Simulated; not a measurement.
# Ge2P6, PBEsol: a self-consistent calculation at fixed positions

Program: an electronic-structure code (development build), plane waves with its own PAW datasets. The cell is strained, with displaced atoms. It was generated, and needn't be a real material.

## Input

Lengths are in Å, energies in eV and positions fractional. Keys for the starting density, mixing and convergence are left out.

```yaml
crystal:
  lattice:
    - [3.580622, 1.954323, 3.285731]
    - [-3.534749, 1.847968, 3.302267]
    - [-0.069169, -4.034969, 3.437032]
  atoms:
    - { symbol: Ge, position: [0.254416, 0.230244, 0.276354] }
    - { symbol: Ge, position: [0.771844, 0.698616, 0.703191] }
    - { symbol: P, position: [0.812024, 0.206815, 0.832394] }
    - { symbol: P, position: [0.828564, 0.789652, 0.252934] }
    - { symbol: P, position: [0.23199, 0.835269, 0.777103] }
    - { symbol: P, position: [0.209077, 0.758551, 0.216713] }
    - { symbol: P, position: [0.794204, 0.186396, 0.187527] }
    - { symbol: P, position: [0.247576, 0.226074, 0.717732] }
kpoints:
  mp_grid: { grid: [4, 4, 4], shift: [0.0, 0.5, 0.5] }
magnetization:
  spin_polarized: false
scf:
  occupations: { method: fermi_dirac, width: 0.0167 }
  lower_state_search: "off"
hamiltonian:
  pseudopotentials: { kind: paw }
  xc: pbesol
basis:
  ecutwfc: 420
```

## Result

- Free energy: -12944.4714 eV per cell, -1618.0589 eV per atom (its zero depends on the PAW datasets)
- Energy extrapolated to zero smearing: -12944.4706 eV per cell
- Valence electrons: 58
- k-points at the start of the run: 32
- Spin: not polarised

Electrons near each atom are the smooth valence density's integral over a sphere (radii in Å: Ge 1.40, P 1.39). The spheres may overlap, only waves up to 11 Å⁻¹ are summed, and the values aren't ionic charges.

| Atom | Electrons |
|---|---|
| Ge 1 | 12.96 |
| Ge 2 | 12.86 |
| P 3 | 5.09 |
| P 4 | 5.23 |
| P 5 | 4.84 |
| P 6 | 4.94 |
| P 7 | 5.33 |
| P 8 | 4.92 |

Long-wave Fourier components of the smooth valence density, as its integral over the cell times exp(-iG·r), in electrons:

| h k l | d, Å | Re | Im |
|---|---|---|---|
| 0 0 1 | 5.211 | -1.78 | -0.61 |
| 1 0 0 | 5.197 | 6.59 | -0.78 |
| 0 1 0 | 5.113 | 3.30 | -0.69 |
| 0 1 1 | 3.946 | -13.4 | -6.10 |
| 1 0 1 | 3.890 | -15.2 | 0.72 |
| 1 1 0 | 3.740 | -15.7 | -2.22 |
| 1 -1 0 | 3.556 | 16.6 | -6.35 |
| 1 0 -1 | 3.500 | 16.0 | -0.14 |
| 0 1 -1 | 3.412 | 16.4 | 2.02 |
| 1 1 1 | 3.339 | 12.1 | 0.32 |
| 1 -1 -1 | 2.977 | -9.23 | 3.04 |
| 1 -1 1 | 2.899 | -3.06 | 1.28 |
| 1 1 -1 | 2.807 | 3.00 | 0.79 |
| 0 0 2 | 2.606 | -21.9 | -2.40 |

This state isn't known to be the ground state.
